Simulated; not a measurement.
# ReBiK2Se4, r2SCAN with spin-orbit coupling: a self-consistent calculation at fixed positions

Program: an electronic-structure code (development build), plane waves with its own PAW datasets. The cell is a known structure type with other elements put in, at an estimated volume. It was generated, and needn't be a real material.

## Input

Lengths are in Å, energies in eV and positions fractional. Keys for the starting density, mixing and convergence are left out.

```yaml
crystal:
  lattice:
    - [-3.980559, 3.980559, 3.428774]
    - [3.980559, -3.980559, 3.428774]
    - [3.980559, 3.980559, -3.428774]
  atoms:
    - { symbol: Re, position: [0.5, 0.5, 0.0], spin: 2, spin_axis: [-0.6039, 0.6039, 0.52019] }
    - { symbol: Bi, position: [0.0, 0.0, 0.0] }
    - { symbol: K, position: [0.5, 0.0, 0.5] }
    - { symbol: K, position: [0.0, 0.5, 0.5] }
    - { symbol: Se, position: [0.5641, 0.5641, 0.6556] }
    - { symbol: Se, position: [0.4359, 0.0915, 0.0] }
    - { symbol: Se, position: [0.9085, 0.9085, 0.3444] }
    - { symbol: Se, position: [0.0915, 0.4359, 0.0] }
kpoints:
  mp_grid: { grid: [4, 4, 3], shift: [0.0, 0.0, 0.0] }
magnetization:
  noncollinear: true
  spin_orbit: true
scf:
  occupations: { method: fermi_dirac }
hamiltonian:
  pseudopotentials: { kind: paw_fr }
  xc: r2scan
basis:
  ecutwfc: 500
```

## Result

- Free energy: -48219.6973 eV per cell, -6027.4622 eV per atom (its zero depends on the PAW datasets)
- Energy extrapolated to zero smearing: -48219.6433 eV per cell
- Valence electrons: 112
- k-points at the start of the run: 48
- Spin: spinor wavefunctions
- Total spin moment of the cell: about (-2.3, 2.3, 2.0) μB

Electrons near each atom are the smooth valence density's integral over a sphere (radii in Å: Re 1.40, Bi 1.40, K 1.40, Se 1.40). The spheres may overlap, only waves up to 11 Å⁻¹ are summed, and the values aren't ionic charges. The spin moments are the program's own, under a smooth weight round each atom that overlaps its neighbours', so an atom can show some of a neighbour's spin and they needn't add up to the total.

| Atom | Electrons | Spin moment (x, y, z), μB |
|---|---|---|
| Re 1 | 13.43 | -1.21, 1.21, 1.03 |
| Bi 2 | 12.91 | -0.02, 0.02, 0.01 |
| K 3 | 7.82 | -0.01, 0.01, 0.01 |
| K 4 | 7.82 | -0.01, 0.01, 0.01 |
| Se 5 | 15.13 | -0.06, 0.06, 0.05 |
| Se 6 | 15.13 | -0.06, 0.06, 0.05 |
| Se 7 | 15.13 | -0.06, 0.06, 0.05 |
| Se 8 | 15.13 | -0.06, 0.06, 0.05 |

Long-wave Fourier components of the smooth valence density, as its integral over the cell times exp(-iG·r), in electrons:

| h k l | d, Å | Re | Im |
|---|---|---|---|
| 0 0 1 | 5.629 | 22.4 | 0.00 |
| 1 -1 0 | 5.629 | 22.4 | 0.00 |
| 0 1 0 | 5.196 | -2.62 | 0.00 |
| 0 1 -1 | 5.196 | -2.62 | 0.00 |
| 1 0 0 | 5.196 | -2.61 | 0.00 |
| 1 0 -1 | 5.196 | -2.61 | 0.00 |
| 1 -1 1 | 3.981 | 4.34 | 0.00 |
| 1 -1 -1 | 3.981 | 4.34 | 0.00 |
| 1 1 -1 | 3.429 | -17.3 | 0.00 |
| 0 1 1 | 3.160 | 0.72 | -33.0 |
| 0 1 -2 | 3.160 | 0.72 | -33.0 |
| 1 0 1 | 3.160 | 0.72 | -32.9 |
| 1 0 -2 | 3.160 | 0.72 | -32.9 |
| 1 -2 0 | 3.160 | 0.72 | -33.0 |

This state isn't known to be the ground state.
